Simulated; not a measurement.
# Pt12Cr, r2SCAN: a self-consistent calculation at fixed positions

Program: an electronic-structure code (development build), plane waves with its own PAW datasets. The system is an isolated atom, molecule or cluster in a periodic box.

## Input

Lengths are in Å, energies in eV and positions fractional. Keys for the starting density, mixing and convergence are left out.

```yaml
crystal:
  lattice:
    - [13.692263, 0.0, 0.0]
    - [0.0, 14.105838, 0.0]
    - [0.0, 0.0, 14.549319]
  atoms:
    - { symbol: Pt, position: [0.575662174, 0.323623898, 0.476998613] }
    - { symbol: Pt, position: [0.405259504, 0.351730834, 0.577262722] }
    - { symbol: Pt, position: [0.665794084, 0.447602478, 0.57990409] }
    - { symbol: Pt, position: [0.500472765, 0.485217591, 0.686240571] }
    - { symbol: Pt, position: [0.408239503, 0.366406618, 0.392971904] }
    - { symbol: Pt, position: [0.666601054, 0.464898579, 0.399295028] }
    - { symbol: Pt, position: [0.504939685, 0.514488498, 0.313759429] }
    - { symbol: Pt, position: [0.333398946, 0.531542694, 0.589174594] }
    - { symbol: Pt, position: [0.34027943, 0.547441416, 0.403173244] }
    - { symbol: Pt, position: [0.598821243, 0.628046012, 0.602410622] }
    - { symbol: Pt, position: [0.608174685, 0.653516042, 0.416040729] }
    - { symbol: Pt, position: [0.435324643, 0.676376102, 0.508165261] }
    - { symbol: Cr, position: [0.501099785, 0.495563438, 0.491759094] }
kpoints:
  mp_grid: { grid: [1, 1, 1], shift: [0.0, 0.0, 0.0] }
magnetization:
  spin_polarized: false
scf:
  occupations: { method: fermi_dirac }
  lower_state_search: "off"
hamiltonian:
  pseudopotentials: { kind: paw }
  xc: r2scan
basis:
  ecutwfc: 500
```

## Result

- Free energy: -153797.7941 eV per cell, -11830.5995 eV per atom (its zero depends on the PAW datasets)
- Energy extrapolated to zero smearing: -153797.1546 eV per cell
- Valence electrons: 230
- k-points at the start of the run: 1
- Spin: not polarised

Electrons near each atom are the smooth valence density's integral over a sphere (radii in Å: Pt 1.40, Cr 1.40). The spheres may overlap, only waves up to 11 Å⁻¹ are summed, and the values aren't ionic charges.

| Atom | Electrons |
|---|---|
| Pt 1 | 16.86 |
| Pt 2 | 16.78 |
| Pt 3 | 16.83 |
| Pt 4 | 16.74 |
| Pt 5 | 16.82 |
| Pt 6 | 16.86 |
| Pt 7 | 16.84 |
| Pt 8 | 16.77 |
| Pt 9 | 16.83 |
| Pt 10 | 16.77 |
| Pt 11 | 16.73 |
| Pt 12 | 16.78 |
| Cr 13 | 13.32 |

Long-wave Fourier components of the smooth valence density, as its integral over the cell times exp(-iG·r), in electrons:

| h k l | d, Å | Re | Im |
|---|---|---|---|
| 0 0 1 | 14.549 | -180 | -6.03 |
| 0 1 0 | 14.106 | -176 | -1.40 |
| 1 0 0 | 13.692 | -173 | 3.97 |
| 0 1 1 | 10.127 | 133 | 5.30 |
| 0 1 -1 | 10.127 | 134 | -2.83 |
| 1 0 1 | 9.971 | 134 | 1.05 |
| 1 0 -1 | 9.971 | 132 | -7.66 |
| 1 1 0 | 9.825 | 128 | -1.03 |
| 1 -1 0 | 9.825 | 132 | -3.63 |
| 1 1 1 | 8.142 | -95.4 | -2.25 |
| 1 1 -1 | 8.142 | -96.0 | 3.97 |
| 1 -1 1 | 8.142 | -96.8 | 0.32 |
| 1 -1 -1 | 8.142 | -94.3 | 5.50 |
| 0 0 2 | 7.275 | 74.3 | 7.72 |

This state isn't known to be the ground state.
